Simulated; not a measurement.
# Pb2Ti2O6, r2SCAN: a self-consistent calculation at fixed positions

Program: an electronic-structure code (development build), plane waves with its own PAW datasets. The cell matches entry 2107531 of the Crystallography Open Database, at 0.966 times its volume per atom.

## Input

Lengths are in Å, energies in eV and positions fractional. Keys for the starting density, mixing and convergence are left out.

```yaml
crystal:
  lattice:
    - [3.91922277, 3.91922277, 0.0]
    - [3.91922277, -3.91922277, 0.0]
    - [0.0, 0.0, 3.91922277]
  atoms:
    - { symbol: Pb, position: [0.0, 0.0, 0.0] }
    - { symbol: Pb, position: [0.5, 0.5, 0.0] }
    - { symbol: Ti, position: [0.0, 0.5, 0.5] }
    - { symbol: Ti, position: [0.5, 0.0, 0.5] }
    - { symbol: O, position: [0.25, 0.75, 0.5] }
    - { symbol: O, position: [0.75, 0.25, 0.5] }
    - { symbol: O, position: [0.25, 0.25, 0.5] }
    - { symbol: O, position: [0.75, 0.75, 0.5] }
    - { symbol: O, position: [0.0, 0.5, 0.0] }
    - { symbol: O, position: [0.5, 0.0, 0.0] }
kpoints:
  mp_grid: { grid: [3, 3, 5], shift: [0.5, 0.5, 0.5] }
magnetization:
  spin_polarized: true
scf:
  occupations: { method: fermi_dirac }
hamiltonian:
  pseudopotentials: { kind: paw }
  xc: r2scan
basis:
  ecutwfc: 500
```

## Result

- Free energy: -32271.5141 eV per cell, -3227.1514 eV per atom (its zero depends on the PAW datasets)
- Energy extrapolated to zero smearing: -32271.5141 eV per cell
- Valence electrons: 88
- k-points at the start of the run: 9
- Spin: collinear, with every site's spin moment under 0.01 μB

Electrons near each atom are the smooth valence density's integral over a sphere (radii in Å: Pb 1.40, Ti 1.40, O 0.95). The spheres may overlap, only waves up to 11 Å⁻¹ are summed, and the values aren't ionic charges.

| Atom | Electrons |
|---|---|
| Pb 1 | 11.78 |
| Pb 2 | 11.78 |
| Ti 3 | 11.93 |
| Ti 4 | 11.93 |
| O 5 | 5.75 |
| O 6 | 5.75 |
| O 7 | 5.75 |
| O 8 | 5.75 |
| O 9 | 5.75 |
| O 10 | 5.75 |

Long-wave Fourier components of the smooth valence density, as its integral over the cell times exp(-iG·r), in electrons:

| h k l | d, Å | Re | Im |
|---|---|---|---|
| 0 0 1 | 3.919 | -8.70 | 0.00 |
| 1 1 0 | 3.919 | -8.70 | 0.00 |
| 1 -1 0 | 3.919 | -8.70 | 0.00 |
| 0 2 0 | 2.771 | 18.5 | 0.00 |
| 1 1 1 | 2.771 | 18.5 | 0.00 |
| 1 1 -1 | 2.771 | 18.5 | 0.00 |
| 1 -1 1 | 2.771 | 18.5 | 0.00 |
| 1 -1 -1 | 2.771 | 18.5 | 0.00 |
| 2 0 0 | 2.771 | 18.5 | 0.00 |
| 0 2 1 | 2.263 | 20.9 | 0.00 |
| 0 2 -1 | 2.263 | 20.9 | 0.00 |
| 2 0 1 | 2.263 | 20.9 | 0.00 |
| 2 0 -1 | 2.263 | 20.9 | 0.00 |
| 0 0 2 | 1.960 | 35.4 | 0.00 |

This state isn't known to be the ground state.
